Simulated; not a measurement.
# YKS2, a composed functional: a self-consistent calculation at fixed positions

Program: an electronic-structure code (development build), plane waves with its own PAW datasets. The cell is a known structure type with other elements put in, then strained and with its atoms displaced. It was generated, and needn't be a real material.

## Input

Lengths are in Å, energies in eV and positions fractional. Keys for the starting density, mixing and convergence are left out.

```yaml
crystal:
  lattice:
    - [3.992523, -0.015275, 0.015918]
    - [-2.00949, 3.482248, -0.017098]
    - [-1.970725, 1.145987, 7.563662]
  atoms:
    - { symbol: "Y", position: [0.50934, 0.438511, 0.517803] }
    - { symbol: K, position: [0.982209, 0.98352, 0.020388] }
    - { symbol: S, position: [0.211017, 0.731738, 0.698726] }
    - { symbol: S, position: [0.757236, 0.265588, 0.288651] }
kpoints:
  mp_grid: { grid: [5, 5, 3], shift: [0.0, 0.5, 0.5] }
magnetization:
  spin_polarized: false
scf:
  occupations: { method: fermi_dirac }
  lower_state_search: "off"
hamiltonian:
  pseudopotentials: { kind: paw }
  xc: { exchange: r2scan, correlation: pbe }
basis:
  ecutwfc: 500
```

## Result

- Free energy: -7222.3374 eV per cell, -1805.5843 eV per atom (its zero depends on the PAW datasets)
- Energy extrapolated to zero smearing: -7222.3374 eV per cell
- Valence electrons: 32
- k-points at the start of the run: 38
- Spin: not polarised

Electrons near each atom are the smooth valence density's integral over a sphere (radii in Å: Y 1.40, K 1.40, S 1.32). The spheres may overlap, only waves up to 11 Å⁻¹ are summed, and the values aren't ionic charges.

| Atom | Electrons |
|---|---|
| Y 1 | 8.79 |
| K 2 | 7.86 |
| S 3 | 5.48 |
| S 4 | 5.41 |

Long-wave Fourier components of the smooth valence density, as the integral over the cell of the density times exp(-iG·r), in electrons:

| h k l | d, Å | Re | Im |
|---|---|---|---|
| 0 0 1 | 7.574 | -4.50 | -0.15 |
| 0 0 2 | 3.787 | 5.80 | -3.47 |
| 0 1 0 | 3.437 | -0.61 | -1.67 |
| 1 -1 -1 | 3.428 | 1.62 | 2.82 |
| 1 0 0 | 3.413 | 0.66 | 1.07 |
| 1 -1 0 | 3.330 | 4.38 | -3.08 |
| 0 1 1 | 3.318 | 5.20 | 1.17 |
| 1 0 -1 | 3.298 | 4.83 | 1.22 |
| 0 1 -1 | 2.971 | 14.7 | 3.42 |
| 1 0 1 | 2.955 | 14.8 | -0.24 |
| 1 -1 -2 | 2.951 | 14.3 | 0.23 |
| 1 -1 1 | 2.772 | 2.10 | 2.21 |
| 0 1 2 | 2.753 | 2.79 | -1.24 |
| 1 0 -2 | 2.743 | 1.58 | 0.94 |

This state isn't known to be the ground state.
